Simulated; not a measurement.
# KTeMn, ωPBEh: a self-consistent calculation at fixed positions

Program: an electronic-structure code (development build), plane waves with its own PAW datasets. The system is an isolated atom, molecule or cluster in a periodic box.

## Input

Lengths are in Å, energies in eV and positions fractional. Keys for the starting density, mixing and convergence are left out.

```yaml
crystal:
  lattice:
    - [15.24599, 0.0, 0.0]
    - [0.0, 15.24599, 0.0]
    - [0.0, 0.0, 15.24599]
  atoms:
    - { symbol: K, position: [0.5, 0.5, 0.5] }
    - { symbol: Te, position: [0.560418734, 0.531970368, 0.718796761] }
    - { symbol: Mn, position: [0.65616505, 0.629767363, 0.609398381], spin: 4.5 }
kpoints:
  mp_grid: { grid: [1, 1, 1], shift: [0, 0, 0] }
magnetization:
  spin_polarized: true
scf:
  occupations: { method: cold, width: 0.1588 }
hamiltonian:
  pseudopotentials: { kind: paw }
  xc: wpbeh
basis:
  ecutwfc: 420
```

## Result

- Free energy: -12417.6217 eV per cell, -4139.2072 eV per atom (its zero depends on the PAW datasets)
- Energy extrapolated to zero smearing: -12417.6217 eV per cell
- Valence electrons: 40
- k-points at the start of the run: 1
- Spin: collinear
- Total spin moment of the cell: about 6.0 μB

Electrons near each atom are the smooth valence density's integral over a sphere (radii in Å: K 1.40, Te 1.40, Mn 1.40). The spheres may overlap, only waves up to 11 Å⁻¹ are summed, and the values aren't ionic charges. The spin moments are the program's own, from other spheres that don't overlap.

| Atom | Electrons | Spin moment, μB |
|---|---|---|
| K 1 | 7.79 | 0.01 |
| Te 2 | 14.06 | 0.09 |
| Mn 3 | 13.64 | 4.72 |

Long-wave Fourier components of the smooth valence density, as its integral over the cell times exp(-iG·r), in electrons:

| h k l | d, Å | Re | Im |
|---|---|---|---|
| 0 0 1 | 15.246 | -22.7 | 25.2 |
| 0 1 0 | 15.246 | -34.1 | 13.9 |
| 1 0 0 | 15.246 | -31.4 | 18.2 |
| 0 1 1 | 10.780 | 9.02 | -30.2 |
| 0 1 -1 | 10.780 | 28.3 | 12.7 |
| 1 0 1 | 10.780 | 3.85 | -29.9 |
| 1 0 -1 | 10.780 | 30.3 | 9.02 |
| 1 1 0 | 10.780 | 18.0 | -22.7 |
| 1 -1 0 | 10.780 | 37.7 | -5.17 |
| 1 1 1 | 8.802 | 9.02 | 23.1 |
| 1 1 -1 | 8.802 | -24.8 | 1.64 |
| 1 -1 1 | 8.802 | -17.5 | 25.9 |
| 1 -1 -1 | 8.802 | -25.7 | -21.2 |
| 0 0 2 | 7.623 | -3.33 | -19.4 |

This state isn't known to be the ground state.
